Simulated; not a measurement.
# F9Co3Cs3, PBE: a self-consistent calculation at fixed positions

Program: an electronic-structure code (development build), plane waves with its own PAW datasets. The cell is a slab in vacuum. It was generated, and needn't be a real material.

## Input

Lengths are in Å, energies in eV and positions fractional. Keys for the starting density, mixing and convergence are left out.

```yaml
crystal:
  lattice:
    - [6.017688, 0.0, 0.0]
    - [0.332978, -8.104303, 0.0]
    - [0.0, 0.0, 16.449632]
  atoms:
    - { symbol: F, position: [0.119763, 0.936711, 0.248822] }
    - { symbol: F, position: [0.69474, 0.94507, 0.253141] }
    - { symbol: F, position: [0.918933, 0.820363, 0.131353] }
    - { symbol: F, position: [0.122419, 0.557487, 0.241994] }
    - { symbol: F, position: [0.693012, 0.560014, 0.242018] }
    - { symbol: F, position: [0.427712, 0.400822, 0.080448] }
    - { symbol: Co, position: [0.901498, 0.745971, 0.245644] }
    - { symbol: Cs, position: [0.414016, 0.245186, 0.248279] }
    - { symbol: F, position: [0.681106, 0.107119, 0.106834] }
    - { symbol: F, position: [0.174331, 0.102357, 0.105937] }
    - { symbol: F, position: [0.909661, 0.246843, 0.248571] }
    - { symbol: Co, position: [0.427835, 0.160805, 0.034793] }
    - { symbol: Co, position: [0.910269, 0.043209, 0.174883] }
    - { symbol: Cs, position: [0.417984, 0.777519, 0.124833] }
    - { symbol: Cs, position: [0.929414, 0.428154, 0.08849] }
kpoints:
  mp_grid: { grid: [3, 3, 1], shift: [0.0, 0.0, 0.0] }
magnetization:
  spin_polarized: false
scf:
  occupations: { method: fermi_dirac }
  lower_state_search: "off"
hamiltonian:
  pseudopotentials: { kind: paw }
  xc: pbe
basis:
  ecutwfc: 420
```

## Result

- Free energy: -39666.4213 eV per cell, -2644.4281 eV per atom (its zero depends on the PAW datasets)
- Energy extrapolated to zero smearing: -39666.1313 eV per cell
- Valence electrons: 141
- k-points at the start of the run: 5
- Spin: not polarised

Electrons near each atom are the smooth valence density's integral over a sphere (radii in Å: F 0.96, Co 1.39, Cs 1.40). The spheres may overlap, only waves up to 11 Å⁻¹ are summed, and the values aren't ionic charges.

| Atom | Electrons |
|---|---|
| F 1 | 6.68 |
| F 2 | 6.67 |
| F 3 | 6.70 |
| F 4 | 6.63 |
| F 5 | 6.63 |
| F 6 | 6.65 |
| Co 7 | 16.59 |
| Cs 8 | 6.71 |
| F 9 | 6.74 |
| F 10 | 6.69 |
| F 11 | 6.62 |
| Co 12 | 16.28 |
| Co 13 | 17.17 |
| Cs 14 | 6.70 |
| Cs 15 | 6.70 |

Long-wave Fourier components of the smooth valence density, as its integral over the cell times exp(-iG·r), in electrons:

| h k l | d, Å | Re | Im |
|---|---|---|---|
| 0 0 1 | 16.450 | 60.2 | -107 |
| 0 0 2 | 8.225 | -43.2 | -62.5 |
| 0 1 0 | 8.104 | 26.4 | -8.51 |
| 0 1 1 | 7.270 | 21.0 | -36.8 |
| 0 1 -1 | 7.270 | 9.68 | 0.67 |
| 1 0 0 | 6.013 | 17.0 | 13.9 |
| 0 1 2 | 5.773 | -13.6 | -45.0 |
| 0 1 -2 | 5.773 | 4.89 | -8.47 |
| 1 0 1 | 5.647 | 11.2 | -29.6 |
| 1 0 -1 | 5.647 | -25.7 | 23.7 |
| 0 0 3 | 5.483 | -21.6 | 14.0 |
| 1 1 0 | 4.926 | -6.23 | 27.6 |
| 1 0 2 | 4.854 | -33.8 | -29.5 |
| 1 0 -2 | 4.854 | -42.1 | -17.5 |

This state isn't known to be the ground state.
